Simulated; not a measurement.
# PtK, PBE: a self-consistent calculation at fixed positions

Program: an electronic-structure code (development build), plane waves with its own PAW datasets. The cell is a known structure type with other elements put in, then strained and with its atoms displaced. It was generated, and needn't be a real material.

## Input

Lengths are in Å, energies in eV and positions fractional. Keys for the starting density, mixing and convergence are left out.

```yaml
crystal:
  lattice:
    - [4.509476, 0.013779, -0.013148]
    - [0.013779, 4.271898, -0.027525]
    - [-0.013148, -0.027525, 4.396858]
  atoms:
    - { symbol: Pt, position: [0.509321, 0.437243, 0.601696] }
    - { symbol: K, position: [0.998523, 0.998079, 0.006139] }
kpoints:
  mp_grid: { grid: [4, 4, 4], shift: [0.5, 0.0, 0.0] }
magnetization:
  spin_polarized: false
scf:
  occupations: { method: fermi_dirac }
  lower_state_search: "off"
hamiltonian:
  pseudopotentials: { kind: paw }
  xc: pbe
basis:
  ecutwfc: 420
```

## Result

- Free energy: -14058.9811 eV per cell, -7029.4906 eV per atom (its zero depends on the PAW datasets)
- Energy extrapolated to zero smearing: -14058.9118 eV per cell
- Valence electrons: 27
- k-points at the start of the run: 32
- Spin: not polarised

Electrons near each atom are the smooth valence density's integral over a sphere (radii in Å: Pt 1.40, K 1.40). The spheres may overlap, only waves up to 11 Å⁻¹ are summed, and the values aren't ionic charges.

| Atom | Electrons |
|---|---|
| Pt 1 | 16.61 |
| K 2 | 7.80 |

Long-wave Fourier components of the smooth valence density, as its integral over the cell times exp(-iG·r), in electrons:

| h k l | d, Å | Re | Im |
|---|---|---|---|
| 1 0 0 | 4.509 | -7.71 | 0.91 |
| 0 0 1 | 4.396 | -4.85 | 8.24 |
| 0 1 0 | 4.272 | -6.48 | -5.31 |
| 1 0 -1 | 3.157 | 14.8 | 6.49 |
| 1 0 1 | 3.139 | 13.9 | -7.42 |
| 1 1 0 | 3.111 | 15.8 | 3.81 |
| 1 -1 0 | 3.091 | 15.2 | -4.91 |
| 0 1 -1 | 3.083 | 10.9 | 9.87 |
| 0 1 1 | 3.045 | 15.8 | -2.82 |
| 1 1 -1 | 2.555 | -0.84 | -7.32 |
| 1 -1 1 | 2.535 | 0.09 | 7.87 |
| 1 1 1 | 2.524 | -4.38 | 2.62 |
| 1 -1 -1 | 2.523 | -4.64 | -1.52 |
| 2 0 0 | 2.255 | 11.3 | -0.84 |

This state isn't known to be the ground state.
